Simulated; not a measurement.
# H2Ba2, LDA: a self-consistent calculation at fixed positions

Program: an electronic-structure code (development build), plane waves with its own PAW datasets. The cell is a known structure type with other elements put in, at an estimated volume, with no exact symmetry. It was generated, and needn't be a real material.

## Input

Lengths are in Å, energies in eV and positions fractional. Keys for the starting density, mixing and convergence are left out.

```yaml
crystal:
  lattice:
    - [4.81957467, -0.00247558, 0.02666622]
    - [2.41273424, -5.69836932, 0.06995478]
    - [-0.02164679, 0.03861246, -3.82756579]
  atoms:
    - { symbol: H, position: [0.490728, 0.930971, 0.248437] }
    - { symbol: H, position: [0.469403, 0.074124, 0.754629] }
    - { symbol: Ba, position: [0.834488, 0.351866, 0.216789] }
    - { symbol: Ba, position: [0.126761, 0.738636, 0.761191] }
kpoints:
  mp_grid: { grid: [4, 3, 5], shift: [0.5, 0.0, 0.5] }
magnetization:
  spin_polarized: false
scf:
  occupations: { method: fermi_dirac }
  lower_state_search: "off"
hamiltonian:
  pseudopotentials: { kind: paw }
  xc: lda
basis:
  ecutwfc: 420
```

## Result

- Free energy: -11589.2002 eV per cell, -2897.3001 eV per atom (its zero depends on the PAW datasets)
- Energy extrapolated to zero smearing: -11589.1436 eV per cell
- Valence electrons: 22
- k-points at the start of the run: 30
- Spin: not polarised

Electrons near each atom are the smooth valence density's integral over a sphere (radii in Å: H 0.66, Ba 1.40). The spheres may overlap, only waves up to 11 Å⁻¹ are summed, and the values aren't ionic charges.

| Atom | Electrons |
|---|---|
| H 1 | 0.50 |
| H 2 | 0.49 |
| Ba 3 | 7.39 |
| Ba 4 | 7.40 |

Long-wave Fourier components of the smooth valence density, as its integral over the cell times exp(-iG·r), in electrons:

| h k l | d, Å | Re | Im |
|---|---|---|---|
| 0 1 0 | 5.696 | -3.01 | 1.36 |
| 1 1 0 | 4.440 | 4.42 | -1.17 |
| 1 0 0 | 4.437 | 5.15 | 0.59 |
| 0 0 1 | 3.827 | 1.37 | 0.09 |
| 0 1 -1 | 3.206 | 5.55 | -2.32 |
| 0 1 1 | 3.147 | -6.26 | 1.53 |
| 1 2 0 | 2.984 | -6.82 | 2.78 |
| 1 -1 0 | 2.982 | -7.12 | -2.72 |
| 1 1 -1 | 2.925 | 6.14 | -1.26 |
| 1 0 -1 | 2.901 | -4.48 | -0.27 |
| 1 0 1 | 2.894 | 5.37 | 1.06 |
| 1 1 1 | 2.873 | -5.23 | 0.38 |
| 0 2 0 | 2.848 | -3.26 | 2.53 |
| 2 1 0 | 2.410 | 5.15 | 0.05 |

This state isn't known to be the ground state.
